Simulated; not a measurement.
# HgSe2, r2SCAN: a self-consistent calculation at fixed positions

Program: an electronic-structure code (development build), plane waves with its own PAW datasets. The cell is a crystal's, with a point defect. It was generated, and needn't be a real material.

## Input

Lengths are in Å, energies in eV and positions fractional. Keys for the starting density, mixing and convergence are left out.

```yaml
crystal:
  lattice:
    - [-3.008728, 6.021791, 3.014002]
    - [3.010642, 0.000476, 3.014964]
    - [3.015351, 3.016323, -0.004233]
  atoms:
    - { symbol: Hg, position: [0.471267, 0.527724, 0.045059] }
    - { symbol: Se, position: [0.136361, 0.410296, 0.254723] }
    - { symbol: Se, position: [0.674439, 0.899166, 0.253207] }
kpoints:
  mp_grid: { grid: [3, 5, 5], shift: [0.0, 0.0, 0.0] }
magnetization:
  spin_polarized: false
scf:
  occupations: { method: fermi_dirac, width: 0.0776 }
  lower_state_search: "off"
hamiltonian:
  pseudopotentials: { kind: paw }
  xc: r2scan
basis:
  ecutwfc: 500
```

## Result

- Free energy: -24782.2113 eV per cell, -8260.7371 eV per atom (its zero depends on the PAW datasets)
- Energy extrapolated to zero smearing: -24782.1624 eV per cell
- Valence electrons: 52
- k-points at the start of the run: 38
- Spin: not polarised

Electrons near each atom are the smooth valence density's integral over a sphere (radii in Å: Hg 1.40, Se 1.40). The spheres may overlap, only waves up to 11 Å⁻¹ are summed, and the values aren't ionic charges.

| Atom | Electrons |
|---|---|
| Hg 1 | 18.60 |
| Se 2 | 14.78 |
| Se 3 | 14.72 |

Long-wave Fourier components of the smooth valence density, as its integral over the cell times exp(-iG·r), in electrons:

| h k l | d, Å | Re | Im |
|---|---|---|---|
| 1 0 0 | 6.956 | -14.8 | -1.29 |
| 1 0 1 | 3.639 | -12.7 | -0.81 |
| 0 1 0 | 3.637 | -14.5 | 3.23 |
| 0 1 1 | 3.634 | -12.0 | 6.75 |
| 0 0 1 | 3.486 | 12.8 | -27.5 |
| 1 1 1 | 3.479 | 22.6 | 17.8 |
| 1 -1 0 | 3.479 | 13.1 | 28.1 |
| 2 0 0 | 3.478 | 4.44 | -16.3 |
| 1 1 0 | 3.017 | -7.55 | 8.08 |
| 2 0 1 | 3.014 | -6.89 | 9.35 |
| 1 -1 -1 | 3.013 | -11.4 | 7.04 |
| 1 0 -1 | 2.769 | -11.8 | -3.22 |
| 2 1 1 | 2.765 | -12.3 | 5.00 |
| 2 -1 0 | 2.763 | -13.0 | -1.42 |

This state isn't known to be the ground state.
